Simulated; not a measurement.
# Au2N2P4, r2SCAN with spin-orbit coupling: a self-consistent calculation at fixed positions

Program: an electronic-structure code (development build), plane waves with its own PAW datasets. The cell is a known structure type with other elements put in, at an estimated volume. It was generated, and needn't be a real material.

## Input

Lengths are in Å, energies in eV and positions fractional. Keys for the starting density, mixing and convergence are left out.

```yaml
crystal:
  lattice:
    - [3.340937, 0.0, 0.0]
    - [1.670468, -8.376583, 0.0]
    - [0.0, 0.0, -4.622657]
  atoms:
    - { symbol: Au, position: [0.041, 0.918, 0.75] }
    - { symbol: Au, position: [0.959, 0.082, 0.25] }
    - { symbol: "N", position: [0.8, 0.4, 0.75] }
    - { symbol: "N", position: [0.2, 0.6, 0.25] }
    - { symbol: P, position: [0.215, 0.57, 0.75] }
    - { symbol: P, position: [0.785, 0.43, 0.25] }
    - { symbol: P, position: [0.401, 0.198, 0.75] }
    - { symbol: P, position: [0.599, 0.802, 0.25] }
kpoints:
  mp_grid: { grid: [6, 2, 4], shift: [0.0, 0.0, 0.5] }
magnetization:
  noncollinear: true
  spin_orbit: true
scf:
  occupations: { method: fermi_dirac }
hamiltonian:
  pseudopotentials: { kind: paw_fr }
  xc: r2scan
basis:
  ecutwfc: 500
```

## Result

- Free energy: -30072.6688 eV per cell, -3759.0836 eV per atom (its zero depends on the PAW datasets)
- Energy extrapolated to zero smearing: -30072.6299 eV per cell
- Valence electrons: 68
- k-points at the start of the run: 16
- Spin: spinor wavefunctions, with every site's spin moment under 0.01 μB

Electrons near each atom are the smooth valence density's integral over a sphere (radii in Å: Au 1.40, N 1.02, P 1.39). The spheres may overlap, only waves up to 11 Å⁻¹ are summed, and the values aren't ionic charges.

| Atom | Electrons |
|---|---|
| Au 1 | 17.77 |
| Au 2 | 17.77 |
| N 3 | 4.56 |
| N 4 | 4.56 |
| P 5 | 4.11 |
| P 6 | 4.11 |
| P 7 | 4.00 |
| P 8 | 4.00 |

Long-wave Fourier components of the smooth valence density, as the integral over the cell of the density times exp(-iG·r), in electrons:

| h k l | d, Å | Re | Im |
|---|---|---|---|
| 0 1 0 | 8.377 | 18.2 | 0.00 |
| 0 2 0 | 4.188 | 16.5 | 0.00 |
| 0 1 1 | 4.047 | -6.68 | 0.00 |
| 0 1 -1 | 4.047 | 6.68 | 0.00 |
| 1 0 0 | 3.276 | 24.1 | 0.00 |
| 1 1 0 | 3.276 | 24.1 | 0.00 |
| 0 2 1 | 3.104 | -22.2 | 0.00 |
| 0 2 -1 | 3.104 | 22.2 | 0.00 |
| 1 -1 0 | 2.867 | 9.93 | 0.00 |
| 1 2 0 | 2.867 | 9.92 | 0.00 |
| 0 3 0 | 2.792 | -0.39 | 0.00 |
| 1 0 1 | 2.673 | 3.39 | 0.00 |
| 1 0 -1 | 2.673 | -3.39 | 0.00 |
| 1 1 1 | 2.673 | -3.39 | 0.00 |

This state isn't known to be the ground state.
